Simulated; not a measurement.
# H2Cl, HSE06: a self-consistent calculation at fixed positions

Program: an electronic-structure code (development build), plane waves with its own PAW datasets. The cell is a known structure type with other elements put in, at an estimated volume. It was generated, and needn't be a real material.

## Input

Lengths are in Å, energies in eV and positions fractional. Keys for the starting density, mixing and convergence are left out.

```yaml
crystal:
  lattice:
    - [0.0, 2.954991, 2.954991]
    - [2.954991, 0.0, 2.954991]
    - [2.954991, 2.954991, 0.0]
  atoms:
    - { symbol: H, position: [0.25, 0.25, 0.25] }
    - { symbol: H, position: [0.75, 0.75, 0.75] }
    - { symbol: Cl, position: [0.0, 0.0, 0.0] }
kpoints:
  mp_grid: { grid: [3, 3, 3], shift: [0, 0, 0] }
magnetization:
  spin_polarized: false
scf:
  occupations: { method: fermi_dirac }
hamiltonian:
  pseudopotentials: { kind: paw }
  xc: hse06
basis:
  ecutwfc: 420
```

## Result

The hybrid ran on the mesh above. Its free energy and density were then corrected to a 5×5×5 mesh, by adding the change that a PBE run showed between the two meshes.

- Free energy: -1106.9640 eV per cell, -368.9880 eV per atom (its zero depends on the PAW datasets)
- Valence electrons: 9
- k-points at the start of the run: 4
- Spin: not polarised

Electrons near each atom are the smooth valence density's integral over a sphere (radii in Å: H 0.66, Cl 1.28). The spheres may overlap, only waves up to 11 Å⁻¹ are summed, and the values aren't ionic charges.

| Atom | Electrons |
|---|---|
| H 1 | 0.35 |
| H 2 | 0.35 |
| Cl 3 | 5.94 |

Long-wave Fourier components of the smooth valence density, as its integral over the cell times exp(-iG·r), in electrons:

| h k l | d, Å | Re | Im |
|---|---|---|---|
| 0 1 0 | 3.412 | 4.02 | 0.00 |
| 1 0 0 | 3.412 | 4.02 | 0.00 |
| 1 1 1 | 3.412 | 4.02 | 0.00 |
| 0 0 1 | 3.412 | 4.02 | 0.00 |
| 0 1 1 | 2.955 | 2.39 | 0.00 |
| 1 0 1 | 2.955 | 2.39 | 0.00 |
| 1 1 0 | 2.955 | 2.39 | 0.00 |
| 0 1 -1 | 2.090 | 2.10 | 0.00 |
| 1 0 -1 | 2.090 | 2.10 | 0.00 |
| 1 1 2 | 2.090 | 2.10 | 0.00 |
| 1 2 1 | 2.090 | 2.10 | 0.00 |
| 1 -1 0 | 2.090 | 2.10 | 0.00 |
| 2 1 1 | 2.090 | 2.10 | 0.00 |
| 0 2 1 | 1.782 | 0.82 | 0.00 |

This state isn't known to be the ground state.
